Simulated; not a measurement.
# Rb2YbSn2, r2SCAN: a self-consistent calculation at fixed positions

Program: an electronic-structure code (development build), plane waves with its own PAW datasets. The cell is a known structure type with other elements put in, at an estimated volume. It was generated, and needn't be a real material.

## Input

Lengths are in Å, energies in eV and positions fractional. Keys for the starting density, mixing and convergence are left out.

```yaml
crystal:
  lattice:
    - [0.0, 5.238732, 0.0]
    - [5.238732, 0.0, 0.0]
    - [2.619366, 2.619366, -5.996975]
  atoms:
    - { symbol: Rb, position: [0.75, 0.25, 0.5] }
    - { symbol: Rb, position: [0.25, 0.75, 0.5] }
    - { symbol: Yb, position: [0.0, 0.0, 0.0] }
    - { symbol: Sn, position: [0.375, 0.375, 0.25] }
    - { symbol: Sn, position: [0.625, 0.625, 0.75] }
kpoints:
  mp_grid: { grid: [4, 4, 3], shift: [0.5, 0.5, 0.0] }
magnetization:
  spin_polarized: false
scf:
  occupations: { method: fermi_dirac }
  lower_state_search: standard
hamiltonian:
  pseudopotentials: { kind: paw }
  xc: r2scan
basis:
  ecutwfc: 500
```

## Result

- Free energy: -32435.4471 eV per cell, -6487.0894 eV per atom (its zero depends on the PAW datasets)
- Energy extrapolated to zero smearing: -32435.3583 eV per cell
- Valence electrons: 70
- k-points at the start of the run: 16
- Spin: not polarised

Electrons near each atom are the smooth valence density's integral over a sphere (radii in Å: Rb 1.40, Yb 1.40, Sn 1.40). The spheres may overlap, only waves up to 11 Å⁻¹ are summed, and the values aren't ionic charges.

| Atom | Electrons |
|---|---|
| Rb 1 | 7.64 |
| Rb 2 | 7.64 |
| Yb 3 | 21.89 |
| Sn 4 | 12.32 |
| Sn 5 | 12.32 |

Long-wave Fourier components of the smooth valence density, as its integral over the cell times exp(-iG·r), in electrons:

| h k l | d, Å | Re | Im |
|---|---|---|---|
| 0 0 1 | 5.997 | 7.07 | 0.00 |
| 0 1 0 | 4.801 | 4.33 | 0.00 |
| 0 1 1 | 4.801 | 4.33 | 0.00 |
| 1 0 0 | 4.801 | 4.33 | 0.00 |
| 1 0 1 | 4.801 | 4.33 | 0.00 |
| 1 1 1 | 3.704 | 27.0 | 0.00 |
| 1 -1 0 | 3.704 | 27.0 | 0.00 |
| 0 1 2 | 3.178 | 29.2 | 0.00 |
| 0 1 -1 | 3.178 | 29.2 | 0.00 |
| 1 0 2 | 3.178 | 29.2 | 0.00 |
| 1 0 -1 | 3.178 | 29.2 | 0.00 |
| 1 1 0 | 3.152 | 25.6 | 0.00 |
| 1 1 2 | 3.152 | 25.6 | 0.00 |
| 1 -1 1 | 3.152 | 25.6 | 0.00 |

This state isn't known to be the ground state.
